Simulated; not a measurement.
# C2PtRb2, PBE: a self-consistent calculation at fixed positions

Program: an electronic-structure code (development build), plane waves with its own PAW datasets. The cell is strained, with displaced atoms. It was generated, and needn't be a real material.

## Input

Lengths are in Å, energies in eV and positions fractional. Keys for the starting density, mixing and convergence are left out.

```yaml
crystal:
  lattice:
    - [5.270456, 0.182237, 0.09424]
    - [-2.477406, 4.618896, -0.064451]
    - [0.091707, -0.019474, 5.262369]
  atoms:
    - { symbol: C, position: [0.000752, 0.991738, 0.391338] }
    - { symbol: C, position: [0.037212, 0.004229, 0.629746] }
    - { symbol: Pt, position: [0.995694, 0.968911, 0.994326] }
    - { symbol: Rb, position: [0.371927, 0.663887, 0.280164] }
    - { symbol: Rb, position: [0.645792, 0.348657, 0.716658] }
kpoints:
  mp_grid: { grid: [4, 4, 4], shift: [0.5, 0.5, 0.0] }
magnetization:
  spin_polarized: false
scf:
  occupations: { method: gaussian, width: 0.0738 }
  lower_state_search: "off"
hamiltonian:
  pseudopotentials: { kind: paw }
  xc: pbe
basis:
  ecutwfc: 420
```

## Result

- Free energy: -19559.6020 eV per cell, -3911.9204 eV per atom (its zero depends on the PAW datasets)
- Energy extrapolated to zero smearing: -19559.6020 eV per cell
- Valence electrons: 44
- k-points at the start of the run: 32
- Spin: not polarised

Electrons near each atom are the smooth valence density's integral over a sphere (radii in Å: C 1.06, Pt 1.40, Rb 1.40). The spheres may overlap, only waves up to 11 Å⁻¹ are summed, and the values aren't ionic charges.

| Atom | Electrons |
|---|---|
| C 1 | 4.23 |
| C 2 | 4.36 |
| Pt 3 | 17.23 |
| Rb 4 | 7.48 |
| Rb 5 | 7.48 |

Long-wave Fourier components of the smooth valence density, as its integral over the cell times exp(-iG·r), in electrons:

| h k l | d, Å | Re | Im |
|---|---|---|---|
| 0 0 1 | 5.260 | 7.62 | 0.85 |
| 1 0 0 | 4.729 | 13.0 | 0.08 |
| 0 1 0 | 4.702 | 14.1 | 3.21 |
| 1 -1 0 | 4.462 | 17.1 | -3.18 |
| 1 0 1 | 3.566 | 2.72 | 1.74 |
| 0 1 -1 | 3.522 | 0.99 | 2.00 |
| 0 1 1 | 3.489 | 17.4 | 2.78 |
| 1 0 -1 | 3.470 | 16.5 | -0.43 |
| 1 -1 1 | 3.462 | 18.4 | -0.97 |
| 1 -1 -1 | 3.346 | -0.88 | -1.92 |
| 1 1 0 | 2.777 | 21.2 | 1.07 |
| 0 0 2 | 2.630 | 3.54 | 0.55 |
| 2 -1 0 | 2.630 | 19.2 | -2.71 |
| 1 -2 0 | 2.615 | 19.0 | -3.74 |

This state isn't known to be the ground state.
